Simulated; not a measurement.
# P, PBE: a self-consistent calculation at fixed positions

Program: an electronic-structure code (development build), plane waves with its own PAW datasets. The system is an isolated atom, molecule or cluster in a periodic box.

## Input

Lengths are in Å, energies in eV and positions fractional. Keys for the starting density, mixing and convergence are left out.

```yaml
crystal:
  lattice:
    - [5.862426, 0.0, 0.0]
    - [0.0, 5.324998, 0.0]
    - [0.0, 0.0, 9.553358]
  atoms:
    - { symbol: P, position: [0.613255, 0.789151, 0.495654] }
kpoints:
  mp_grid: { grid: [1, 1, 1], shift: [0.0, 0.0, 0.0] }
magnetization:
  spin_polarized: false
scf:
  occupations: { method: fermi_dirac }
  lower_state_search: "off"
hamiltonian:
  pseudopotentials: { kind: paw }
  xc: pbe
basis:
  ecutwfc: 420
```

## Result

- Free energy: -750.5927 eV per cell, -750.5927 eV per atom (its zero depends on the PAW datasets)
- Energy extrapolated to zero smearing: -750.3876 eV per cell
- Valence electrons: 5
- k-points at the start of the run: 1
- Spin: not polarised

Electrons near each atom are the smooth valence density's integral over a sphere (radii in Å: P 1.39). The spheres may overlap, only waves up to 11 Å⁻¹ are summed, and the values aren't ionic charges.

| Atom | Electrons |
|---|---|
| P 1 | 3.70 |

Long-wave Fourier components of the smooth valence density, as its integral over the cell times exp(-iG·r), in electrons:

| h k l | d, Å | Re | Im |
|---|---|---|---|
| 0 0 1 | 9.553 | -4.43 | -0.12 |
| 1 0 0 | 5.862 | -2.82 | 2.43 |
| 0 1 0 | 5.325 | 0.86 | 3.44 |
| 1 0 1 | 4.997 | 2.57 | -2.09 |
| 1 0 -1 | 4.997 | 2.45 | -2.23 |
| 0 0 2 | 4.777 | 3.12 | 0.17 |
| 0 1 1 | 4.651 | -0.69 | -3.09 |
| 0 1 -1 | 4.651 | -0.85 | -3.05 |
| 1 1 0 | 3.942 | -2.18 | -1.53 |
| 1 -1 0 | 3.942 | 1.20 | 2.38 |
| 1 0 2 | 3.703 | -1.87 | 1.44 |
| 1 0 -2 | 3.703 | -1.70 | 1.63 |
| 1 1 1 | 3.644 | 1.91 | 1.42 |
| 1 1 -1 | 3.644 | 1.99 | 1.32 |

This state isn't known to be the ground state.
